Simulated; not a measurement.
# O6Tb2H6, PBE: a self-consistent calculation at fixed positions

Program: an electronic-structure code (development build), plane waves with its own PAW datasets. The cell matches entry 2106244 of the Crystallography Open Database, at 0.974 times its volume per atom.

## Input

Lengths are in Å, energies in eV and positions fractional. Keys for the starting density, mixing and convergence are left out.

```yaml
crystal:
  lattice:
    - [6.252156, 0.0, 0.0]
    - [-3.126078, 5.414528, 0.0]
    - [0.0, 0.0, 3.56813]
  atoms:
    - { symbol: O, position: [0.3946, 0.3117, 0.25] }
    - { symbol: O, position: [0.0829, 0.3946, 0.75] }
    - { symbol: O, position: [0.6883, 0.0829, 0.25] }
    - { symbol: O, position: [0.6054, 0.6883, 0.75] }
    - { symbol: O, position: [0.9171, 0.6054, 0.25] }
    - { symbol: O, position: [0.3117, 0.9171, 0.75] }
    - { symbol: Tb, position: [0.3333, 0.6667, 0.25] }
    - { symbol: Tb, position: [0.6666, 0.3333, 0.75] }
    - { symbol: H, position: [0.2754, 0.1426, 0.25] }
    - { symbol: H, position: [0.1328, 0.2754, 0.75] }
    - { symbol: H, position: [0.8574, 0.1328, 0.25] }
    - { symbol: H, position: [0.7246, 0.8574, 0.75] }
    - { symbol: H, position: [0.8672, 0.7246, 0.25] }
    - { symbol: H, position: [0.1426, 0.8672, 0.75] }
kpoints:
  mp_grid: { grid: [4, 4, 5], shift: [0.0, 0.0, 0.0] }
magnetization:
  spin_polarized: false
scf:
  occupations: { method: fermi_dirac }
  lower_state_search: "off"
hamiltonian:
  pseudopotentials: { kind: paw }
  xc: pbe
basis:
  ecutwfc: 420
```

## Result

- Free energy: -23386.8308 eV per cell, -1670.4879 eV per atom (its zero depends on the PAW datasets)
- Energy extrapolated to zero smearing: -23386.0357 eV per cell
- Valence electrons: 80
- k-points at the start of the run: 30
- Spin: not polarised

Electrons near each atom are the smooth valence density's integral over a sphere (radii in Å: O 0.95, Tb 1.40, H 0.66). The spheres may overlap, only waves up to 11 Å⁻¹ are summed, and the values aren't ionic charges.

| Atom | Electrons |
|---|---|
| O 1 | 5.89 |
| O 2 | 5.89 |
| O 3 | 5.89 |
| O 4 | 5.89 |
| O 5 | 5.89 |
| O 6 | 5.89 |
| Tb 7 | 16.81 |
| Tb 8 | 16.81 |
| H 9 | 1.14 |
| H 10 | 1.14 |
| H 11 | 1.14 |
| H 12 | 1.14 |
| H 13 | 1.14 |
| H 14 | 1.14 |

Long-wave Fourier components of the smooth valence density, as its integral over the cell times exp(-iG·r), in electrons:

| h k l | d, Å | Re | Im |
|---|---|---|---|
| 0 1 0 | 5.415 | -17.4 | 0.00 |
| 1 0 0 | 5.415 | -17.5 | 0.00 |
| 1 -1 0 | 5.415 | -17.5 | 0.00 |
| 1 1 0 | 3.126 | 12.5 | 0.01 |
| 1 -2 0 | 3.126 | 12.5 | 0.01 |
| 2 -1 0 | 3.126 | 12.5 | 0.01 |
| 0 1 1 | 2.979 | 12.1 | 0.00 |
| 0 1 -1 | 2.979 | -12.1 | 0.00 |
| 1 0 1 | 2.979 | -12.1 | -0.01 |
| 1 0 -1 | 2.979 | 12.1 | 0.01 |
| 1 -1 1 | 2.979 | 12.1 | 0.01 |
| 1 -1 -1 | 2.979 | -12.1 | -0.01 |
| 0 2 0 | 2.707 | -11.8 | 0.00 |
| 2 0 0 | 2.707 | -11.8 | -0.01 |

This state isn't known to be the ground state.
